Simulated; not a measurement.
# S4Ga2Cd, PBE: a self-consistent calculation at fixed positions

Program: an electronic-structure code (development build), plane waves with its own PAW datasets. The cell is a known structure type with other elements put in, at an estimated volume. It was generated, and needn't be a real material.

## Input

Lengths are in Å, energies in eV and positions fractional. Keys for the starting density, mixing and convergence are left out.

```yaml
crystal:
  lattice:
    - [0.0, 5.506341, 0.0]
    - [5.506341, 0.0, 0.0]
    - [2.753171, 2.753171, -5.143918]
  atoms:
    - { symbol: S, position: [0.39, 0.38, 0.74] }
    - { symbol: S, position: [0.62, 0.13, 0.26] }
    - { symbol: S, position: [0.87, 0.88, 0.74] }
    - { symbol: S, position: [0.12, 0.61, 0.26] }
    - { symbol: Ga, position: [0.75, 0.25, 0.5] }
    - { symbol: Ga, position: [0.5, 0.5, 0.0] }
    - { symbol: Cd, position: [0.0, 0.0, 0.0] }
kpoints:
  mp_grid: { grid: [4, 4, 4], shift: [0.0, 0.0, 0.0] }
magnetization:
  spin_polarized: false
scf:
  occupations: { method: fermi_dirac, width: 0.0641 }
  lower_state_search: "off"
hamiltonian:
  pseudopotentials: { kind: paw }
  xc: pbe
basis:
  ecutwfc: 420
```

## Result

- Free energy: -19433.1509 eV per cell, -2776.1644 eV per atom (its zero depends on the PAW datasets)
- Energy extrapolated to zero smearing: -19433.1509 eV per cell
- Valence electrons: 70
- k-points at the start of the run: 14
- Spin: not polarised

Electrons near each atom are the smooth valence density's integral over a sphere (radii in Å: S 1.32, Ga 1.40, Cd 1.40). The spheres may overlap, only waves up to 11 Å⁻¹ are summed, and the values aren't ionic charges.

| Atom | Electrons |
|---|---|
| S 1 | 5.43 |
| S 2 | 5.43 |
| S 3 | 5.43 |
| S 4 | 5.43 |
| Ga 5 | 12.40 |
| Ga 6 | 12.19 |
| Cd 7 | 19.03 |

Long-wave Fourier components of the smooth valence density, as its integral over the cell times exp(-iG·r), in electrons:

| h k l | d, Å | Re | Im |
|---|---|---|---|
| 0 0 1 | 5.144 | 15.9 | 0.00 |
| 0 1 0 | 4.855 | 5.50 | -11.3 |
| 0 1 1 | 4.855 | 5.50 | 11.3 |
| 1 0 0 | 4.855 | 5.50 | 11.3 |
| 1 0 1 | 4.855 | 5.50 | -11.3 |
| 1 1 1 | 3.894 | 15.3 | 0.00 |
| 1 -1 0 | 3.894 | 15.3 | 0.00 |
| 1 1 0 | 3.104 | 32.1 | 11.2 |
| 1 1 2 | 3.104 | 32.1 | -11.2 |
| 1 -1 1 | 3.104 | 32.1 | 11.2 |
| 1 -1 -1 | 3.104 | 32.1 | -11.2 |
| 0 1 2 | 2.911 | 4.59 | -8.51 |
| 0 1 -1 | 2.911 | 4.59 | 8.51 |
| 1 0 2 | 2.911 | 4.59 | 8.51 |

This state isn't known to be the ground state.
